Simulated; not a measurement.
# GeRbI3, PBE with spin-orbit coupling: a self-consistent calculation at fixed positions

Program: an electronic-structure code (development build), plane waves with its own PAW datasets. The cell matches entry 1535399 of the Crystallography Open Database, at 1.049 times its volume per atom.

## Input

Lengths are in Å, energies in eV and positions fractional. Keys for the starting density, mixing and convergence are left out.

```yaml
crystal:
  lattice:
    - [6.0906, 0.0, 0.0]
    - [0.0, 6.0906, 0.0]
    - [0.0, 0.0, 6.0906]
  atoms:
    - { symbol: Ge, position: [0.0, 0.0, 0.0] }
    - { symbol: Rb, position: [0.5, 0.5, 0.5] }
    - { symbol: I, position: [0.5, 0.0, 0.0] }
    - { symbol: I, position: [0.0, 0.5, 0.0] }
    - { symbol: I, position: [0.0, 0.0, 0.5] }
kpoints:
  mp_grid: { grid: [3, 3, 3], shift: [0.0, 0.0, 0.0] }
magnetization:
  noncollinear: true
  spin_orbit: true
scf:
  occupations: { method: gaussian, width: 0.0112 }
hamiltonian:
  pseudopotentials: { kind: paw_fr }
  xc: pbe
basis:
  ecutwfc: 420
```

## Result

- Free energy: -30114.8727 eV per cell, -6022.9745 eV per atom (its zero depends on the PAW datasets)
- Energy extrapolated to zero smearing: -30114.8727 eV per cell
- Valence electrons: 74
- k-points at the start of the run: 4
- Spin: spinor wavefunctions, with every site's spin moment under 0.01 μB

Electrons near each atom are the smooth valence density's integral over a sphere (radii in Å: Ge 1.40, Rb 1.40, I 1.40). The spheres may overlap, only waves up to 11 Å⁻¹ are summed, and the values aren't ionic charges.

| Atom | Electrons |
|---|---|
| Ge 1 | 12.37 |
| Rb 2 | 7.39 |
| I 3 | 15.07 |
| I 4 | 15.07 |
| I 5 | 15.07 |

Long-wave Fourier components of the smooth valence density, as the integral over the cell of the density times exp(-iG·r), in electrons:

| h k l | d, Å | Re | Im |
|---|---|---|---|
| 0 0 1 | 6.091 | 20.1 | 0.00 |
| 0 1 0 | 6.091 | 20.1 | 0.00 |
| 1 0 0 | 6.091 | 20.1 | 0.00 |
| 0 1 1 | 4.307 | 4.03 | 0.00 |
| 0 1 -1 | 4.307 | 4.03 | 0.00 |
| 1 0 1 | 4.307 | 4.03 | 0.00 |
| 1 0 -1 | 4.307 | 4.03 | 0.00 |
| 1 1 0 | 4.307 | 4.03 | 0.00 |
| 1 -1 0 | 4.307 | 4.03 | 0.00 |
| 1 1 1 | 3.516 | -29.0 | 0.00 |
| 1 1 -1 | 3.516 | -29.0 | 0.00 |
| 1 -1 1 | 3.516 | -29.0 | 0.00 |
| 1 -1 -1 | 3.516 | -29.0 | 0.00 |
| 0 0 2 | 3.045 | 44.6 | 0.00 |

This state isn't known to be the ground state.
